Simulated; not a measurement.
# Mo2Si4, r2SCAN: a self-consistent calculation at fixed positions

Program: an electronic-structure code (development build), plane waves with its own PAW datasets. The cell matches entry 1010282 of the Crystallography Open Database, at 1.031 times its volume per atom.

## Input

Lengths are in Å, energies in eV and positions fractional. Keys for the starting density, mixing and convergence are left out.

```yaml
crystal:
  lattice:
    - [0.0, 0.0, 7.94074755]
    - [3.23246307, 0.0, 0.0]
    - [0.0, 3.23246307, 0.0]
  atoms:
    - { symbol: Mo, position: [0.0, 0.0, 0.0] }
    - { symbol: Mo, position: [0.5, 0.5, 0.5] }
    - { symbol: Si, position: [0.333, 0.0, 0.0] }
    - { symbol: Si, position: [0.833, 0.5, 0.5] }
    - { symbol: Si, position: [0.167, 0.5, 0.5] }
    - { symbol: Si, position: [0.667, 0.0, 0.0] }
kpoints:
  mp_grid: { grid: [3, 6, 6], shift: [0.0, 0.5, 0.5] }
magnetization:
  spin_polarized: true
scf:
  occupations: { method: fermi_dirac }
hamiltonian:
  pseudopotentials: { kind: paw }
  xc: r2scan
basis:
  ecutwfc: 500
```

## Result

- Free energy: -12494.2061 eV per cell, -2082.3677 eV per atom (its zero depends on the PAW datasets)
- Energy extrapolated to zero smearing: -12494.1945 eV per cell
- Valence electrons: 44
- k-points at the start of the run: 12
- Spin: collinear, with every site's spin moment under 0.01 μB

Electrons near each atom are the smooth valence density's integral over a sphere (radii in Å: Mo 1.40, Si 1.40). The spheres may overlap, only waves up to 11 Å⁻¹ are summed, and the values aren't ionic charges.

| Atom | Electrons |
|---|---|
| Mo 1 | 12.94 |
| Mo 2 | 12.94 |
| Si 3 | 3.69 |
| Si 4 | 3.69 |
| Si 5 | 3.69 |
| Si 6 | 3.69 |

Long-wave Fourier components of the smooth valence density, as its integral over the cell times exp(-iG·r), in electrons:

| h k l | d, Å | Re | Im |
|---|---|---|---|
| 2 0 0 | 3.970 | 15.8 | 0.00 |
| 1 0 1 | 2.994 | 13.4 | 0.00 |
| 1 0 -1 | 2.994 | 13.4 | 0.00 |
| 1 1 0 | 2.994 | 13.4 | 0.00 |
| 1 -1 0 | 2.994 | 13.4 | 0.00 |
| 0 1 1 | 2.286 | 12.0 | 0.00 |
| 0 1 -1 | 2.286 | 12.0 | 0.00 |
| 3 0 1 | 2.048 | 9.00 | 0.00 |
| 3 0 -1 | 2.048 | 9.00 | 0.00 |
| 3 1 0 | 2.048 | 9.00 | 0.00 |
| 3 -1 0 | 2.048 | 9.00 | 0.00 |
| 4 0 0 | 1.985 | 8.19 | 0.00 |
| 2 1 1 | 1.981 | 8.44 | 0.00 |
| 2 1 -1 | 1.981 | 8.44 | 0.00 |

This state isn't known to be the ground state.
